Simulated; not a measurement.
# IrCs2F6, PBE: a self-consistent calculation at fixed positions

Program: an electronic-structure code (development build), plane waves with its own PAW datasets. The cell is strained, with displaced atoms. It was generated, and needn't be a real material.

## Input

Lengths are in Å, energies in eV and positions fractional. Keys for the starting density, mixing and convergence are left out.

```yaml
crystal:
  lattice:
    - [6.298114, -0.019923, -0.005577]
    - [-3.166311, 5.417173, 0.01389]
    - [-0.004475, 0.010286, 5.062282]
  atoms:
    - { symbol: Ir, position: [0.022191, 0.006431, 0.503569] }
    - { symbol: Cs, position: [0.657824, 0.31694, 0.194611] }
    - { symbol: Cs, position: [0.326987, 0.659146, 0.780429] }
    - { symbol: F, position: [0.14741, 0.284661, 0.29973] }
    - { symbol: F, position: [0.716301, 0.834592, 0.275668] }
    - { symbol: F, position: [0.135103, 0.83473, 0.291983] }
    - { symbol: F, position: [0.294609, 0.157684, 0.700303] }
    - { symbol: F, position: [0.857455, 0.709124, 0.723058] }
    - { symbol: F, position: [0.863289, 0.160072, 0.721089] }
kpoints:
  mp_grid: { grid: [4, 4, 4], shift: [0.0, 0.0, 0.5] }
magnetization:
  spin_polarized: false
scf:
  occupations: { method: fermi_dirac }
  lower_state_search: "off"
hamiltonian:
  pseudopotentials: { kind: paw }
  xc: pbe
basis:
  ecutwfc: 420
```

## Result

- Free energy: -28129.4223 eV per cell, -3125.4914 eV per atom (its zero depends on the PAW datasets)
- Energy extrapolated to zero smearing: -28129.2939 eV per cell
- Valence electrons: 77
- k-points at the start of the run: 32
- Spin: not polarised

Electrons near each atom are the smooth valence density's integral over a sphere (radii in Å: Ir 1.40, Cs 1.40, F 0.96). The spheres may overlap, only waves up to 11 Å⁻¹ are summed, and the values aren't ionic charges.

| Atom | Electrons |
|---|---|
| Ir 1 | 16.97 |
| Cs 2 | 6.69 |
| Cs 3 | 6.69 |
| F 4 | 6.79 |
| F 5 | 6.68 |
| F 6 | 6.74 |
| F 7 | 6.82 |
| F 8 | 6.71 |
| F 9 | 6.68 |

Long-wave Fourier components of the smooth valence density, as its integral over the cell times exp(-iG·r), in electrons:

| h k l | d, Å | Re | Im |
|---|---|---|---|
| 1 -1 0 | 5.457 | 20.8 | -1.92 |
| 1 0 0 | 5.427 | 21.1 | -2.06 |
| 0 1 0 | 5.407 | 18.7 | -0.70 |
| 0 0 1 | 5.062 | -19.4 | 0.66 |
| 1 -1 -1 | 3.718 | -14.7 | 1.63 |
| 1 -1 1 | 3.705 | -16.2 | 0.81 |
| 0 1 1 | 3.703 | -13.2 | 0.60 |
| 1 0 1 | 3.703 | -14.9 | 4.47 |
| 1 0 -1 | 3.701 | -15.6 | 3.43 |
| 0 1 -1 | 3.688 | -16.0 | 1.23 |
| 2 -1 0 | 3.149 | 7.61 | -1.84 |
| 1 -2 0 | 3.137 | 6.47 | -1.32 |
| 1 1 0 | 3.120 | 6.49 | -0.70 |
| 2 -2 0 | 2.729 | -4.72 | -1.23 |

This state isn't known to be the ground state.
